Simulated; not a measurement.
# Y4Pd4Ge2, PBE: a self-consistent calculation at fixed positions

Program: an electronic-structure code (development build), plane waves with its own PAW datasets. The cell is a known structure type with other elements put in, then strained and with its atoms displaced. It was generated, and needn't be a real material.

## Input

Lengths are in Å, energies in eV and positions fractional. Keys for the starting density, mixing and convergence are left out.

```yaml
crystal:
  lattice:
    - [0.015711, 5.632648, -0.045628]
    - [4.928076, -2.802674, 0.029824]
    - [1.838347, 0.066131, -7.543015]
  atoms:
    - { symbol: "Y", position: [0.535792, 0.686577, 0.607299] }
    - { symbol: "Y", position: [0.813566, 0.324387, 0.835784] }
    - { symbol: "Y", position: [0.470924, 0.265655, 0.39455] }
    - { symbol: "Y", position: [0.22441, 0.73641, 0.145426] }
    - { symbol: Pd, position: [0.299056, 0.346474, 0.983645] }
    - { symbol: Pd, position: [0.05858, 0.733653, 0.476578] }
    - { symbol: Pd, position: [0.754165, 0.709687, 0.035839] }
    - { symbol: Pd, position: [0.929089, 0.184905, 0.534278] }
    - { symbol: Ge, position: [0.082223, 0.928142, 0.771321] }
    - { symbol: Ge, position: [0.888987, 0.011454, 0.225963] }
kpoints:
  mp_grid: { grid: [4, 4, 3], shift: [0.5, 0.5, 0.5] }
magnetization:
  spin_polarized: false
scf:
  occupations: { method: fermi_dirac, width: 0.0403 }
  lower_state_search: "off"
hamiltonian:
  pseudopotentials: { kind: paw }
  xc: pbe
basis:
  ecutwfc: 420
```

## Result

- Free energy: -51882.0770 eV per cell, -5188.2077 eV per atom (its zero depends on the PAW datasets)
- Energy extrapolated to zero smearing: -51882.0547 eV per cell
- Valence electrons: 144
- k-points at the start of the run: 24
- Spin: not polarised

Electrons near each atom are the smooth valence density's integral over a sphere (radii in Å: Y 1.40, Pd 1.40, Ge 1.40). The spheres may overlap, only waves up to 11 Å⁻¹ are summed, and the values aren't ionic charges.

| Atom | Electrons |
|---|---|
| Y 1 | 9.04 |
| Y 2 | 8.89 |
| Y 3 | 8.93 |
| Y 4 | 8.91 |
| Pd 5 | 17.42 |
| Pd 6 | 17.47 |
| Pd 7 | 17.61 |
| Pd 8 | 17.51 |
| Ge 9 | 13.07 |
| Ge 10 | 13.08 |

Long-wave Fourier components of the smooth valence density, as its integral over the cell times exp(-iG·r), in electrons:

| h k l | d, Å | Re | Im |
|---|---|---|---|
| 0 0 1 | 7.545 | -0.50 | -0.13 |
| 1 0 0 | 4.860 | 32.0 | 3.34 |
| 1 -1 0 | 4.854 | 27.9 | -1.94 |
| 0 1 0 | 4.797 | 6.55 | 7.97 |
| 0 1 1 | 4.564 | -6.01 | -0.75 |
| 1 0 1 | 4.359 | -12.0 | 1.54 |
| 1 -1 -1 | 4.292 | 20.4 | 0.80 |
| 1 -1 1 | 3.900 | 25.8 | -2.35 |
| 1 0 -1 | 3.859 | -16.2 | -4.09 |
| 0 0 2 | 3.772 | 28.2 | -5.86 |
| 0 1 -1 | 3.675 | -16.9 | 5.37 |
| 0 1 2 | 3.377 | -5.81 | -3.86 |
| 1 0 2 | 3.193 | 4.93 | -3.34 |
| 1 -1 -2 | 3.143 | -10.8 | 8.38 |

This state isn't known to be the ground state.
